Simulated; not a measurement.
# Pb8Te8Pd12, r2SCAN: a self-consistent calculation at fixed positions

Program: an electronic-structure code (development build), plane waves with its own PAW datasets. The cell is strained, with displaced atoms. It was generated, and needn't be a real material.

## Input

Lengths are in Å, energies in eV and positions fractional. Keys for the starting density, mixing and convergence are left out.

```yaml
crystal:
  lattice:
    - [8.459808, 0.012663, 0.066829]
    - [0.01749, 11.61059, 0.12171]
    - [0.049096, 0.064741, 6.130505]
  atoms:
    - { symbol: Pb, position: [0.232189, 0.386417, 0.813154] }
    - { symbol: Pb, position: [0.243112, 0.879384, 0.811043] }
    - { symbol: Pb, position: [0.766986, 0.132719, 0.184133] }
    - { symbol: Pb, position: [0.775225, 0.625118, 0.198752] }
    - { symbol: Pb, position: [0.242481, 0.112046, 0.26743] }
    - { symbol: Pb, position: [0.251258, 0.61386, 0.258877] }
    - { symbol: Pb, position: [0.770287, 0.37418, 0.751199] }
    - { symbol: Pb, position: [0.756867, 0.8776, 0.724124] }
    - { symbol: Te, position: [0.965067, 0.132157, 0.665195] }
    - { symbol: Te, position: [0.96983, 0.621304, 0.670055] }
    - { symbol: Te, position: [0.543078, 0.125656, 0.667067] }
    - { symbol: Te, position: [0.54315, 0.637747, 0.665085] }
    - { symbol: Te, position: [0.464028, 0.373121, 0.344416] }
    - { symbol: Te, position: [0.462827, 0.88298, 0.340338] }
    - { symbol: Te, position: [0.063096, 0.371326, 0.328906] }
    - { symbol: Te, position: [0.029001, 0.882312, 0.316673] }
    - { symbol: Pd, position: [0.248143, 0.128586, 0.783031] }
    - { symbol: Pd, position: [0.260621, 0.612716, 0.779695] }
    - { symbol: Pd, position: [0.749659, 0.376045, 0.227153] }
    - { symbol: Pd, position: [0.739724, 0.871738, 0.221717] }
    - { symbol: Pd, position: [0.003099, 0.004385, 0.998004] }
    - { symbol: Pd, position: [0.989845, 0.496209, 0.000197] }
    - { symbol: Pd, position: [0.505937, 0.255724, 0.968988] }
    - { symbol: Pd, position: [0.512528, 0.758153, 0.008997] }
    - { symbol: Pd, position: [0.505298, 0.997787, 0.018381] }
    - { symbol: Pd, position: [0.501149, 0.48928, 0.00646] }
    - { symbol: Pd, position: [0.992407, 0.257821, 0.009687] }
    - { symbol: Pd, position: [0.997335, 0.752857, 0.983772] }
kpoints:
  mp_grid: { grid: [2, 2, 3], shift: [0.0, 0.0, 0.0] }
magnetization:
  spin_polarized: false
scf:
  occupations: { method: fermi_dirac }
  lower_state_search: "off"
hamiltonian:
  pseudopotentials: { kind: paw }
  xc: r2scan
basis:
  ecutwfc: 500
```

## Result

- Free energy: -235161.7912 eV per cell, -8398.6354 eV per atom (its zero depends on the PAW datasets)
- Energy extrapolated to zero smearing: -235161.6742 eV per cell
- Valence electrons: 456
- k-points at the start of the run: 8
- Spin: not polarised

Electrons near each atom are the smooth valence density's integral over a sphere (radii in Å: Pb 1.40, Te 1.40, Pd 1.40). The spheres may overlap, only waves up to 11 Å⁻¹ are summed, and the values aren't ionic charges.

| Atom | Electrons |
|---|---|
| Pb 1 | 12.12 |
| Pb 2 | 12.04 |
| Pb 3 | 12.09 |
| Pb 4 | 12.07 |
| Pb 5 | 11.98 |
| Pb 6 | 11.96 |
| Pb 7 | 12.03 |
| Pb 8 | 11.97 |
| Te 9 | 14.31 |
| Te 10 | 14.35 |
| Te 11 | 14.31 |
| Te 12 | 14.26 |
| Te 13 | 14.28 |
| Te 14 | 14.42 |
| Te 15 | 14.31 |
| Te 16 | 14.38 |
| Pd 17 | 17.49 |
| Pd 18 | 17.55 |
| Pd 19 | 17.49 |
| Pd 20 | 17.60 |
| Pd 21 | 17.71 |
| Pd 22 | 17.74 |
| Pd 23 | 17.52 |
| Pd 24 | 17.50 |
| Pd 25 | 17.61 |
| Pd 26 | 17.51 |
| Pd 27 | 17.70 |
| Pd 28 | 17.59 |

Long-wave Fourier components of the smooth valence density, as its integral over the cell times exp(-iG·r), in electrons:

| h k l | d, Å | Re | Im |
|---|---|---|---|
| 0 1 0 | 11.609 | -0.82 | -4.23 |
| 1 0 0 | 8.459 | 5.69 | 3.07 |
| 1 1 0 | 6.846 | -5.20 | -1.52 |
| 1 -1 0 | 6.828 | -0.02 | 5.43 |
| 0 0 1 | 6.129 | 98.4 | 0.12 |
| 0 2 0 | 5.804 | 4.94 | 7.84 |
| 0 1 1 | 5.468 | 0.45 | -4.51 |
| 0 1 -1 | 5.373 | -3.25 | 1.35 |
| 1 0 1 | 5.001 | 39.6 | 3.99 |
| 1 0 -1 | 4.926 | -30.5 | 2.06 |
| 1 2 0 | 4.792 | -34.4 | -14.5 |
| 1 -2 0 | 4.780 | 36.8 | -6.31 |
| 1 1 1 | 4.625 | -2.83 | -0.04 |
| 1 -1 1 | 4.562 | -0.44 | -3.72 |

This state isn't known to be the ground state.
